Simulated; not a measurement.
# P2Sr2Ag2, a composed functional: a self-consistent calculation at fixed positions

Program: an electronic-structure code (development build), plane waves with its own PAW datasets. The cell is a crystal's, with a point defect. It was generated, and needn't be a real material. It carries a charge of +1 e.

## Input

Lengths are in Å, energies in eV and positions fractional. Keys for the starting density, mixing and convergence are left out.

```yaml
crystal:
  lattice:
    - [4.444991, 0.007257, 0.030489]
    - [-2.216211, 3.890952, 0.009965]
    - [0.056912, 0.054337, 8.250109]
  atoms:
    - { symbol: P, position: [0.379092, 0.724946, 0.257153] }
    - { symbol: P, position: [0.66931, 0.318061, 0.750453] }
    - { symbol: Sr, position: [0.978387, 0.995915, 0.015549] }
    - { symbol: Ag, position: [0.001295, 0.022651, 0.500771] }
    - { symbol: Sr, position: [0.311132, 0.664605, 0.739859] }
    - { symbol: Ag, position: [0.656808, 0.318593, 0.251281] }
kpoints:
  mp_grid: { grid: [3, 3, 1], shift: [0, 0, 0] }
magnetization:
  spin_polarized: false
scf:
  occupations: { method: fermi_dirac }
hamiltonian:
  pseudopotentials: { kind: paw }
  xc: { preset: r2scan0, exx: 0.183 }
total_charge: 1
basis:
  ecutwfc: 500
```

## Result

The hybrid ran on the mesh above. Its free energy and density were then corrected to a 5×5×3 mesh, by adding the change that an r2SCAN run showed between the two meshes.

- Free energy: -23845.0196 eV per cell, -3974.1699 eV per atom (its zero depends on the PAW datasets)
- Valence electrons: 67
- k-points at the start of the run: 5
- Spin: not polarised

Electrons near each atom are the smooth valence density's integral over a sphere (radii in Å: P 1.39, Sr 1.40, Ag 1.40). The spheres may overlap, only waves up to 11 Å⁻¹ are summed, and the values aren't ionic charges.

| Atom | Electrons |
|---|---|
| P 1 | 4.33 |
| P 2 | 4.56 |
| Sr 3 | 7.98 |
| Ag 4 | 17.77 |
| Sr 5 | 8.30 |
| Ag 6 | 18.09 |

Long-wave Fourier components of the smooth valence density, as the integral over the cell of the density times exp(-iG·r), in electrons:

| h k l | d, Å | Re | Im |
|---|---|---|---|
| 0 0 1 | 8.249 | -10.1 | -9.82 |
| 0 0 2 | 4.125 | -6.19 | -1.75 |
| 0 1 0 | 3.894 | 9.73 | -10.1 |
| 1 0 0 | 3.865 | 6.80 | 8.07 |
| 1 -1 0 | 3.855 | 5.84 | -5.16 |
| 0 1 1 | 3.539 | -20.9 | 3.71 |
| 1 0 1 | 3.525 | 4.53 | 6.98 |
| 0 1 -1 | 3.504 | 4.49 | -0.13 |
| 1 -1 1 | 3.500 | -20.4 | 1.92 |
| 1 -1 -1 | 3.485 | 3.98 | -5.04 |
| 1 0 -1 | 3.476 | -21.2 | -4.58 |
| 0 1 2 | 2.850 | 25.1 | 4.88 |
| 1 0 2 | 2.847 | 26.0 | -6.88 |
| 1 -1 2 | 2.824 | 27.5 | 8.14 |

This state isn't known to be the ground state.
